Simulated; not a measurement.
# C8Sc6Ir2, PBE: a self-consistent calculation at fixed positions

Program: an electronic-structure code (development build), plane waves with its own PAW datasets. The cell is strained, with displaced atoms. It was generated, and needn't be a real material.

## Input

Lengths are in Å, energies in eV and positions fractional. Keys for the starting density, mixing and convergence are left out.

```yaml
crystal:
  lattice:
    - [5.642405, -0.000351, -0.000831]
    - [2.821586, -6.16663, -0.002006]
    - [1.494371, -0.001497, -5.439396]
  atoms:
    - { symbol: C, position: [0.275797, 0.25399, 0.913352] }
    - { symbol: C, position: [0.447673, 0.264497, 0.086939] }
    - { symbol: C, position: [0.722323, 0.718107, 0.083228] }
    - { symbol: C, position: [0.533065, 0.742025, 0.92827] }
    - { symbol: C, position: [0.066708, 0.727526, 0.395368] }
    - { symbol: C, position: [0.210786, 0.749298, 0.59322] }
    - { symbol: C, position: [0.944086, 0.264436, 0.571774] }
    - { symbol: C, position: [0.773805, 0.254248, 0.410269] }
    - { symbol: Sc, position: [0.174869, 0.63871, 0.992243] }
    - { symbol: Sc, position: [0.814374, 0.38002, 0.993678] }
    - { symbol: Sc, position: [0.28439, 0.384864, 0.489178] }
    - { symbol: Sc, position: [0.696438, 0.610164, 0.516162] }
    - { symbol: Sc, position: [0.759476, 0.007658, 0.774037] }
    - { symbol: Sc, position: [0.271529, 0.992765, 0.278341] }
    - { symbol: Ir, position: [0.247147, 0.008945, 0.7227] }
    - { symbol: Ir, position: [0.739344, 0.977262, 0.278354] }
kpoints:
  mp_grid: { grid: [4, 3, 4], shift: [0.5, 0.5, 0.0] }
magnetization:
  spin_polarized: false
scf:
  occupations: { method: fermi_dirac }
  lower_state_search: "off"
hamiltonian:
  pseudopotentials: { kind: paw }
  xc: pbe
basis:
  ecutwfc: 420
```

## Result

- Free energy: -38699.0934 eV per cell, -2418.6933 eV per atom (its zero depends on the PAW datasets)
- Energy extrapolated to zero smearing: -38699.0276 eV per cell
- Valence electrons: 132
- k-points at the start of the run: 24
- Spin: not polarised

Electrons near each atom are the smooth valence density's integral over a sphere (radii in Å: C 1.06, Sc 1.40, Ir 1.40). The spheres may overlap, only waves up to 11 Å⁻¹ are summed, and the values aren't ionic charges.

| Atom | Electrons |
|---|---|
| C 1 | 3.91 |
| C 2 | 3.89 |
| C 3 | 4.05 |
| C 4 | 3.99 |
| C 5 | 3.97 |
| C 6 | 4.01 |
| C 7 | 4.10 |
| C 8 | 3.97 |
| Sc 9 | 9.93 |
| Sc 10 | 9.89 |
| Sc 11 | 9.93 |
| Sc 12 | 9.90 |
| Sc 13 | 9.87 |
| Sc 14 | 10.04 |
| Ir 15 | 16.40 |
| Ir 16 | 16.27 |

Long-wave Fourier components of the smooth valence density, as its integral over the cell times exp(-iG·r), in electrons:

| h k l | d, Å | Re | Im |
|---|---|---|---|
| 0 1 0 | 6.167 | 18.8 | 1.72 |
| 0 0 1 | 5.439 | -4.78 | 0.36 |
| 1 0 0 | 4.978 | 1.27 | -0.59 |
| 1 1 0 | 4.978 | -3.53 | -1.41 |
| 1 1 1 | 4.217 | 15.8 | 6.32 |
| 1 0 1 | 4.216 | 12.3 | 5.52 |
| 0 1 1 | 4.080 | -1.48 | 1.00 |
| 0 1 -1 | 4.078 | -6.04 | 1.07 |
| 1 0 -1 | 3.296 | -10.4 | 0.10 |
| 1 1 -1 | 3.295 | -11.3 | -1.20 |
| 1 -1 0 | 3.280 | -1.84 | -1.02 |
| 1 2 0 | 3.280 | -3.51 | 1.86 |
| 0 2 0 | 3.083 | 15.4 | 1.08 |
| 1 2 1 | 3.032 | -9.89 | 5.76 |

This state isn't known to be the ground state.
